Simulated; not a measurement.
# Nd2Ti2SeSO5, a composed functional: a self-consistent calculation at fixed positions

Program: an electronic-structure code (development build), plane waves with its own PAW datasets. The cell is a crystal's, with a point defect. It was generated, and needn't be a real material.

## Input

Lengths are in Å, energies in eV and positions fractional. Keys for the starting density, mixing and convergence are left out.

```yaml
crystal:
  lattice:
    - [-0.062716, 3.923434, 0.02941]
    - [3.9994, -0.062716, -0.027023]
    - [2.049306, 1.842244, -11.487339]
  atoms:
    - { symbol: Nd, position: [0.338386, 0.313402, 0.332263] }
    - { symbol: Nd, position: [0.617376, 0.654017, 0.679769] }
    - { symbol: Ti, position: [0.082108, 0.082811, 0.837335] }
    - { symbol: Ti, position: [0.88112, 0.933994, 0.150918] }
    - { symbol: Se, position: [0.239039, 0.195098, 0.586681] }
    - { symbol: S, position: [0.773917, 0.777024, 0.412677] }
    - { symbol: O, position: [0.580802, 0.110209, 0.804631] }
    - { symbol: O, position: [0.102866, 0.642623, 0.802546] }
    - { symbol: O, position: [0.39072, 0.913317, 0.198265] }
    - { symbol: O, position: [0.915265, 0.4083, 0.188826] }
    - { symbol: O, position: [0.032392, 0.037214, 0.995367] }
kpoints:
  mp_grid: { grid: [5, 5, 2], shift: [0.0, 0.0, 0.0] }
magnetization:
  spin_polarized: false
scf:
  occupations: { method: fermi_dirac, width: 0.0744 }
  lower_state_search: "off"
hamiltonian:
  pseudopotentials: { kind: paw }
  xc: { exchange: { pbe: 0.23, rpbe: 0.77 }, correlation: lda }
basis:
  ecutwfc: 420
```

## Result

- Free energy: -29198.6343 eV per cell, -2654.4213 eV per atom (its zero depends on the PAW datasets)
- Energy extrapolated to zero smearing: -29198.3344 eV per cell
- Valence electrons: 104
- k-points at the start of the run: 26
- Spin: not polarised

Electrons near each atom are the smooth valence density's integral over a sphere (radii in Å: Nd 1.40, Ti 1.40, Se 1.40, S 1.32, O 0.95). The spheres may overlap, only waves up to 11 Å⁻¹ are summed, and the values aren't ionic charges.

| Atom | Electrons |
|---|---|
| Nd 1 | 11.50 |
| Nd 2 | 11.62 |
| Ti 3 | 11.77 |
| Ti 4 | 11.53 |
| Se 5 | 15.28 |
| S 6 | 5.44 |
| O 7 | 5.76 |
| O 8 | 5.77 |
| O 9 | 5.73 |
| O 10 | 5.70 |
| O 11 | 5.76 |

Long-wave Fourier components of the smooth valence density, as its integral over the cell times exp(-iG·r), in electrons:

| h k l | d, Å | Re | Im |
|---|---|---|---|
| 0 0 1 | 11.487 | -3.70 | 6.24 |
| 0 0 2 | 5.743 | -23.1 | -7.92 |
| 0 1 1 | 3.947 | 13.5 | 7.49 |
| 0 1 0 | 3.929 | 17.7 | -10.4 |
| 1 0 0 | 3.875 | 9.20 | -11.1 |
| 1 0 1 | 3.856 | 21.5 | 7.60 |
| 0 0 3 | 3.829 | -11.0 | 5.01 |
| 0 1 2 | 3.563 | 9.02 | -7.09 |
| 0 1 -1 | 3.524 | 11.3 | 5.18 |
| 1 0 -1 | 3.512 | 10.2 | 9.12 |
| 1 0 2 | 3.470 | 11.2 | -3.12 |
| 0 1 3 | 3.036 | 1.43 | 1.79 |
| 1 0 -2 | 3.005 | 1.54 | -4.05 |
| 0 1 -2 | 2.996 | 1.09 | -3.09 |

This state isn't known to be the ground state.
